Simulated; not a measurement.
# GeCu2Se4Cd, PBE with spin-orbit coupling: a self-consistent calculation at fixed positions

Program: an electronic-structure code (development build), plane waves with its own PAW datasets. The cell is strained, with displaced atoms. It was generated, and needn't be a real material.

## Input

Lengths are in Å, energies in eV and positions fractional. Keys for the starting density, mixing and convergence are left out.

```yaml
crystal:
  lattice:
    - [-0.03472, 5.836447, 0.183129]
    - [5.927373, -0.03472, 0.010844]
    - [2.935901, 2.724793, -5.404121]
  atoms:
    - { symbol: Ge, position: [0.527146, 0.503755, 0.000738] }
    - { symbol: Cu, position: [0.229597, 0.731998, 0.528041], spin: 1, spin_axis: [0.43645, 0.40507, -0.80338] }
    - { symbol: Cu, position: [0.765963, 0.218608, 0.500897], spin: 1, spin_axis: [0.43645, 0.40507, -0.80338] }
    - { symbol: Se, position: [0.39124, 0.374405, 0.715696] }
    - { symbol: Se, position: [0.583498, 0.104293, 0.294532] }
    - { symbol: Se, position: [0.867327, 0.843966, 0.738169] }
    - { symbol: Se, position: [0.148912, 0.562002, 0.270307] }
    - { symbol: Cd, position: [0.044811, 0.982542, 0.972273] }
kpoints:
  mp_grid: { grid: [4, 4, 4], shift: [0.5, 0.5, 0.5] }
magnetization:
  noncollinear: true
  spin_orbit: true
scf:
  occupations: { method: cold, width: 0.0986 }
hamiltonian:
  pseudopotentials: { kind: paw_fr }
  xc: pbe
basis:
  ecutwfc: 420
```

## Result

- Free energy: -47682.2351 eV per cell, -5960.2794 eV per atom (its zero depends on the PAW datasets)
- Energy extrapolated to zero smearing: -47682.2351 eV per cell
- Valence electrons: 136
- k-points at the start of the run: 64
- Spin: spinor wavefunctions, with every site's spin moment under 0.01 μB

Electrons near each atom are the smooth valence density's integral over a sphere (radii in Å: Ge 1.40, Cu 1.40, Se 1.40, Cd 1.40). The spheres may overlap, only waves up to 11 Å⁻¹ are summed, and the values aren't ionic charges.

| Atom | Electrons |
|---|---|
| Ge 1 | 12.95 |
| Cu 2 | 18.61 |
| Cu 3 | 18.62 |
| Se 4 | 15.08 |
| Se 5 | 15.08 |
| Se 6 | 15.23 |
| Se 7 | 15.09 |
| Cd 8 | 18.76 |

Long-wave Fourier components of the smooth valence density, as its integral over the cell times exp(-iG·r), in electrons:

| h k l | d, Å | Re | Im |
|---|---|---|---|
| 0 0 1 | 5.493 | -14.9 | 6.34 |
| 1 0 0 | 5.288 | 3.39 | -5.44 |
| 0 1 0 | 5.226 | 2.64 | 0.82 |
| 0 1 1 | 5.207 | -4.49 | 8.04 |
| 1 0 1 | 5.018 | 2.10 | 3.05 |
| 1 -1 0 | 4.181 | -4.57 | -1.38 |
| 1 1 1 | 4.131 | -5.29 | -7.27 |
| 1 -1 -1 | 3.397 | 45.7 | -54.7 |
| 1 1 0 | 3.380 | 45.3 | 45.9 |
| 1 -1 1 | 3.261 | 61.4 | 31.6 |
| 1 1 2 | 3.228 | 59.6 | -43.7 |
| 1 0 -1 | 3.193 | 5.06 | -6.42 |
| 0 1 -1 | 3.121 | 9.19 | 1.72 |
| 0 1 2 | 3.109 | 13.0 | 10.4 |

This state isn't known to be the ground state.
